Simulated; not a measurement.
# K2H8Al2, PBE: a self-consistent calculation at fixed positions

Program: an electronic-structure code (development build), plane waves with its own PAW datasets. The cell is disordered. It was generated, and needn't be a real material.

## Input

Lengths are in Å, energies in eV and positions fractional. Keys for the starting density, mixing and convergence are left out.

```yaml
crystal:
  lattice:
    - [5.458962, -1.984001, -1.430647]
    - [-0.877953, 5.596426, -0.991084]
    - [0.225296, 0.991235, 6.84419]
  atoms:
    - { symbol: K, position: [0.779981, 0.201526, 0.354937] }
    - { symbol: K, position: [0.025938, 0.795433, 0.049087] }
    - { symbol: H, position: [0.846717, 0.714931, 0.424226] }
    - { symbol: H, position: [0.250013, 0.328525, 0.018334] }
    - { symbol: H, position: [0.459752, 0.496594, 0.311051] }
    - { symbol: H, position: [0.085752, 0.54997, 0.718733] }
    - { symbol: H, position: [0.303001, 0.297755, 0.44404] }
    - { symbol: H, position: [0.212238, 0.85953, 0.719705] }
    - { symbol: H, position: [0.618235, 0.910362, 0.859521] }
    - { symbol: H, position: [0.083116, 0.967141, 0.55015] }
    - { symbol: Al, position: [0.390869, 0.701919, 0.549274] }
    - { symbol: Al, position: [0.518784, 0.248291, 0.738963] }
kpoints:
  mp_grid: { grid: [4, 4, 3], shift: [0.0, 0.5, 0.0] }
magnetization:
  spin_polarized: false
scf:
  occupations: { method: fermi_dirac }
  lower_state_search: "off"
hamiltonian:
  pseudopotentials: { kind: paw }
  xc: pbe
basis:
  ecutwfc: 420
```

## Result

- Free energy: -4269.5674 eV per cell, -355.7973 eV per atom (its zero depends on the PAW datasets)
- Energy extrapolated to zero smearing: -4269.5383 eV per cell
- Valence electrons: 32
- k-points at the start of the run: 24
- Spin: not polarised

Electrons near each atom are the smooth valence density's integral over a sphere (radii in Å: K 1.40, H 0.66, Al 1.40). The spheres may overlap, only waves up to 11 Å⁻¹ are summed, and the values aren't ionic charges.

| Atom | Electrons |
|---|---|
| K 1 | 7.83 |
| K 2 | 7.81 |
| H 3 | 0.52 |
| H 4 | 0.51 |
| H 5 | 0.47 |
| H 6 | 0.53 |
| H 7 | 0.56 |
| H 8 | 0.54 |
| H 9 | 0.56 |
| H 10 | 0.49 |
| Al 11 | 1.70 |
| Al 12 | 1.65 |

Long-wave Fourier components of the smooth valence density, as its integral over the cell times exp(-iG·r), in electrons:

| h k l | d, Å | Re | Im |
|---|---|---|---|
| 0 0 1 | 6.602 | -1.25 | -4.43 |
| 1 0 0 | 5.181 | 5.75 | 2.51 |
| 0 1 0 | 5.147 | 3.12 | 0.83 |
| 1 -1 0 | 4.901 | -3.79 | -3.87 |
| 1 0 -1 | 4.833 | -0.05 | -0.42 |
| 0 1 -1 | 4.424 | 4.30 | 8.55 |
| 1 -1 -1 | 4.196 | 2.27 | -7.90 |
| 0 1 1 | 3.772 | -2.47 | 6.78 |
| 1 -1 1 | 3.717 | 4.12 | -4.93 |
| 1 0 1 | 3.590 | 9.17 | -6.06 |
| 0 0 2 | 3.301 | 3.36 | 3.03 |
| 1 0 -2 | 3.257 | 11.8 | 0.56 |
| 1 1 -1 | 3.096 | -3.89 | 9.05 |
| 1 1 0 | 3.038 | 6.53 | 6.66 |

This state isn't known to be the ground state.
